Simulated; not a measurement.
# Pb2Nb6, a composed functional: a self-consistent calculation at fixed positions

Program: an electronic-structure code (development build), plane waves with its own PAW datasets. The cell is a known structure type with other elements put in, then strained and with its atoms displaced. It was generated, and needn't be a real material.

## Input

Lengths are in Å, energies in eV and positions fractional. Keys for the starting density, mixing and convergence are left out.

```yaml
crystal:
  lattice:
    - [5.183063, 0.024729, 0.024467]
    - [-2.570115, 4.473467, 0.004979]
    - [0.04336, 0.035223, 9.173125]
  atoms:
    - { symbol: Pb, position: [0.333365, 0.660664, 0.236546] }
    - { symbol: Pb, position: [0.630674, 0.318066, 0.75566] }
    - { symbol: Nb, position: [0.989301, 0.998058, 0.2578] }
    - { symbol: Nb, position: [0.954929, 0.948425, 0.747328] }
    - { symbol: Nb, position: [0.339196, 0.667902, 0.573875] }
    - { symbol: Nb, position: [0.707801, 0.334202, 0.087869] }
    - { symbol: Nb, position: [0.327743, 0.663227, 0.91748] }
    - { symbol: Nb, position: [0.68623, 0.354833, 0.42964] }
kpoints:
  mp_grid: { grid: [3, 3, 1], shift: [0, 0, 0] }
magnetization:
  spin_polarized: false
scf:
  occupations: { method: fermi_dirac, width: 0.0121 }
hamiltonian:
  pseudopotentials: { kind: paw }
  xc:
    exchange: pbe
    correlation: pbe
    exx: { coeff: 0.397, omega: 0.299 }
basis:
  ecutwfc: 420
```

## Result

The hybrid ran on the mesh above. Its free energy and density were then corrected to a 4×4×2 mesh, by adding the change that a PBE run showed between the two meshes.

- Free energy: -51148.7166 eV per cell, -6393.5896 eV per atom (its zero depends on the PAW datasets)
- Valence electrons: 106
- k-points at the start of the run: 5
- Spin: not polarised

Electrons near each atom are the smooth valence density's integral over a sphere (radii in Å: Pb 1.40, Nb 1.40). The spheres may overlap, only waves up to 11 Å⁻¹ are summed, and the values aren't ionic charges.

| Atom | Electrons |
|---|---|
| Pb 1 | 12.15 |
| Pb 2 | 12.15 |
| Nb 3 | 10.86 |
| Nb 4 | 10.87 |
| Nb 5 | 10.87 |
| Nb 6 | 10.89 |
| Nb 7 | 10.91 |
| Nb 8 | 10.89 |

Long-wave Fourier components of the smooth valence density, as its integral over the cell times exp(-iG·r), in electrons:

| h k l | d, Å | Re | Im |
|---|---|---|---|
| 0 0 1 | 9.173 | -0.19 | -0.06 |
| 0 0 2 | 4.586 | -18.7 | -0.97 |
| 1 0 0 | 4.506 | -9.25 | 3.46 |
| 0 1 0 | 4.486 | -11.4 | 3.23 |
| 1 -1 0 | 4.469 | -10.4 | 1.21 |
| 1 0 1 | 4.064 | -1.60 | -4.33 |
| 0 1 1 | 4.042 | -0.07 | 0.96 |
| 1 0 -1 | 4.026 | 2.68 | 2.87 |
| 1 -1 1 | 4.025 | 1.87 | 3.43 |
| 0 1 -1 | 4.018 | -0.21 | -1.28 |
| 1 -1 -1 | 4.011 | -7.15 | -0.15 |
| 1 0 2 | 3.234 | -10.9 | -0.67 |
| 0 1 2 | 3.219 | -14.4 | -0.92 |
| 1 -1 2 | 3.208 | -13.9 | 3.16 |

This state isn't known to be the ground state.
